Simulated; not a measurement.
# W2Se4, PBEsol: a self-consistent calculation at fixed positions

Program: an electronic-structure code (development build), plane waves with its own PAW datasets. The cell is strained, with displaced atoms. It was generated, and needn't be a real material.

## Input

Lengths are in Å, energies in eV and positions fractional. Keys for the starting density, mixing and convergence are left out.

```yaml
crystal:
  lattice:
    - [1.598876, 2.85686, 0.020563]
    - [-1.617384, 2.867546, -0.002325]
    - [0.090229, 0.041512, 13.183639]
  atoms:
    - { symbol: W, position: [0.372541, 0.311345, 0.25236] }
    - { symbol: W, position: [0.645205, 0.703091, 0.7441] }
    - { symbol: Se, position: [0.317028, 0.353096, 0.631206] }
    - { symbol: Se, position: [0.6655, 0.667062, 0.11733] }
    - { symbol: Se, position: [0.30446, 0.355396, 0.879523] }
    - { symbol: Se, position: [0.67419, 0.683735, 0.368624] }
kpoints:
  mp_grid: { grid: [6, 6, 2], shift: [0.5, 0.5, 0.0] }
magnetization:
  spin_polarized: false
scf:
  occupations: { method: fermi_dirac }
  lower_state_search: "off"
hamiltonian:
  pseudopotentials: { kind: paw }
  xc: pbesol
basis:
  ecutwfc: 420
```

## Result

- Free energy: -42212.6951 eV per cell, -7035.4492 eV per atom (its zero depends on the PAW datasets)
- Energy extrapolated to zero smearing: -42212.6938 eV per cell
- Valence electrons: 92
- k-points at the start of the run: 36
- Spin: not polarised

Electrons near each atom are the smooth valence density's integral over a sphere (radii in Å: W 1.40, Se 1.40). The spheres may overlap, only waves up to 11 Å⁻¹ are summed, and the values aren't ionic charges.

| Atom | Electrons |
|---|---|
| W 1 | 12.72 |
| W 2 | 12.76 |
| Se 3 | 15.52 |
| Se 4 | 15.14 |
| Se 5 | 15.14 |
| Se 6 | 15.45 |

Long-wave Fourier components of the smooth valence density, as its integral over the cell times exp(-iG·r), in electrons:

| h k l | d, Å | Re | Im |
|---|---|---|---|
| 0 0 1 | 13.182 | 1.01 | 0.21 |
| 0 0 2 | 6.591 | -24.1 | -0.49 |
| 0 0 3 | 4.394 | 5.86 | -0.40 |
| 0 0 4 | 3.296 | -29.3 | -0.24 |
| 1 1 0 | 2.862 | -29.4 | 1.47 |
| 0 1 0 | 2.812 | -26.6 | 2.25 |
| 1 1 1 | 2.801 | -12.9 | -1.33 |
| 1 0 0 | 2.796 | -26.6 | -0.58 |
| 1 1 -1 | 2.793 | 13.2 | -0.46 |
| 0 1 -1 | 2.755 | -13.2 | 1.59 |
| 0 1 1 | 2.745 | 10.8 | -2.08 |
| 1 0 1 | 2.744 | 16.1 | 1.63 |
| 1 0 -1 | 2.727 | -16.2 | -2.46 |
| 0 0 5 | 2.636 | -7.10 | -0.87 |

This state isn't known to be the ground state.
